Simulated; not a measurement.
# NiSb, a composed functional +U: a self-consistent calculation at fixed positions

Program: an electronic-structure code (development build), plane waves with its own PAW datasets. The cell is a known structure type with other elements put in, then strained and with its atoms displaced. It was generated, and needn't be a real material.

## Input

Lengths are in Å, energies in eV and positions fractional. Keys for the starting density, mixing and convergence are left out.

```yaml
crystal:
  lattice:
    - [3.237379, -0.017054, -0.099757]
    - [-0.017054, 3.240656, -0.058833]
    - [-0.099757, -0.058833, 3.357615]
  atoms:
    - { symbol: Ni, position: [0.114822, 0.127636, 0.041431] }
    - { symbol: Sb, position: [0.409724, 0.387884, 0.594325] }
kpoints:
  mp_grid: { grid: [6, 6, 5], shift: [0.0, 0.5, 0.0] }
magnetization:
  spin_polarized: false
scf:
  occupations: { method: fermi_dirac }
  lower_state_search: "off"
hamiltonian:
  pseudopotentials: { kind: paw }
  xc: { exchange: { b88: 0.25, rpbe: 0.75 }, correlation: pbe }
  hubbard:
    projectors: all-electron-ortho-atomic
    sites: [{ species: Ni, l: d, u_eff: 2.71 }]
basis:
  ecutwfc: 420
```

## Result

- Free energy: -12338.1861 eV per cell, -6169.0930 eV per atom (its zero depends on the PAW datasets)
- Energy extrapolated to zero smearing: -12338.1728 eV per cell
- Valence electrons: 33
- k-points at the start of the run: 90
- Spin: not polarised

Electrons near each atom are the smooth valence density's integral over a sphere (radii in Å: Ni 1.38, Sb 1.40). The spheres may overlap, only waves up to 11 Å⁻¹ are summed, and the values aren't ionic charges.

| Atom | Electrons |
|---|---|
| Ni 1 | 18.36 |
| Sb 2 | 13.68 |

Eigenvalues of the Hubbard occupation matrices (for one spin):

- Ni 1 3d: 0.86 0.92 0.92 0.94 0.95

Long-wave Fourier components of the smooth valence density, as its integral over the cell times exp(-iG·r), in electrons:

| h k l | d, Å | Re | Im |
|---|---|---|---|
| 0 0 1 | 3.351 | 5.93 | 1.69 |
| 0 1 0 | 3.239 | 2.63 | -16.3 |
| 1 0 0 | 3.233 | 2.66 | -14.5 |
| 1 0 -1 | 2.401 | 13.7 | 1.12 |
| 0 1 -1 | 2.372 | 12.1 | 0.56 |
| 1 -1 0 | 2.302 | 18.6 | 0.00 |
| 0 1 1 | 2.288 | 12.4 | -9.48 |
| 1 1 0 | 2.274 | 2.37 | -5.19 |
| 1 0 1 | 2.259 | 13.1 | -9.82 |
| 1 1 -1 | 1.944 | 4.63 | -15.2 |
| 1 -1 -1 | 1.913 | 4.56 | 0.95 |
| 1 -1 1 | 1.882 | 5.78 | 1.84 |
| 1 1 1 | 1.825 | -6.16 | -12.7 |
| 0 0 2 | 1.676 | 9.48 | -8.71 |

This state isn't known to be the ground state.
